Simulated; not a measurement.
# Bi2O2I2, a composed functional: a self-consistent calculation at fixed positions

Program: an electronic-structure code (development build), plane waves with its own PAW datasets. The cell is strained, with displaced atoms. It was generated, and needn't be a real material.

## Input

Lengths are in Å, energies in eV and positions fractional. Keys for the starting density, mixing and convergence are left out.

```yaml
crystal:
  lattice:
    - [4.126763, 0.001521, 0.005601]
    - [0.001521, 4.114113, -0.020275]
    - [0.009873, -0.035742, 7.287131]
  atoms:
    - { symbol: Bi, position: [0.01279, 0.494716, 0.133045] }
    - { symbol: Bi, position: [0.536396, 0.059937, 0.907249] }
    - { symbol: O, position: [0.06338, 0.981041, 0.018083] }
    - { symbol: O, position: [0.497942, 0.543922, 0.994492] }
    - { symbol: I, position: [0.936059, 0.488351, 0.68136] }
    - { symbol: I, position: [0.407309, 0.039514, 0.340295] }
kpoints:
  mp_grid: { grid: [4, 5, 3], shift: [0.0, 0.0, 0.0] }
magnetization:
  spin_polarized: false
scf:
  occupations: { method: fermi_dirac, width: 0.0205 }
  lower_state_search: "off"
hamiltonian:
  pseudopotentials: { kind: paw }
  xc:
    exchange: { pbe: { weight: 1.0, kappa: 0.68, mu: 0.2154 } }
    correlation: lda
basis:
  ecutwfc: 420
```

## Result

- Free energy: -41243.0773 eV per cell, -6873.8462 eV per atom (its zero depends on the PAW datasets)
- Energy extrapolated to zero smearing: -41243.0773 eV per cell
- Valence electrons: 76
- k-points at the start of the run: 31
- Spin: not polarised

Electrons near each atom are the smooth valence density's integral over a sphere (radii in Å: Bi 1.40, O 0.95, I 1.40). The spheres may overlap, only waves up to 11 Å⁻¹ are summed, and the values aren't ionic charges.

| Atom | Electrons |
|---|---|
| Bi 1 | 12.86 |
| Bi 2 | 12.98 |
| O 3 | 5.82 |
| O 4 | 5.83 |
| I 5 | 15.26 |
| I 6 | 15.27 |

Long-wave Fourier components of the smooth valence density, as its integral over the cell times exp(-iG·r), in electrons:

| h k l | d, Å | Re | Im |
|---|---|---|---|
| 0 0 1 | 7.287 | 16.4 | -1.90 |
| 1 0 0 | 4.127 | 0.91 | -2.56 |
| 0 1 0 | 4.114 | -0.90 | -6.10 |
| 0 0 2 | 3.643 | -0.22 | 0.24 |
| 0 1 -1 | 3.598 | -0.10 | 10.1 |
| 1 0 1 | 3.595 | -12.5 | 6.34 |
| 1 0 -1 | 3.587 | 10.5 | -4.67 |
| 0 1 1 | 3.567 | -0.08 | -8.41 |
| 1 1 0 | 2.915 | -23.4 | -5.47 |
| 1 -1 0 | 2.912 | -23.0 | -11.7 |
| 0 1 -2 | 2.741 | 1.87 | -25.2 |
| 1 0 2 | 2.735 | -1.17 | -29.3 |
| 1 0 -2 | 2.728 | -11.2 | 26.9 |
| 0 1 2 | 2.714 | 9.27 | 29.1 |

This state isn't known to be the ground state.
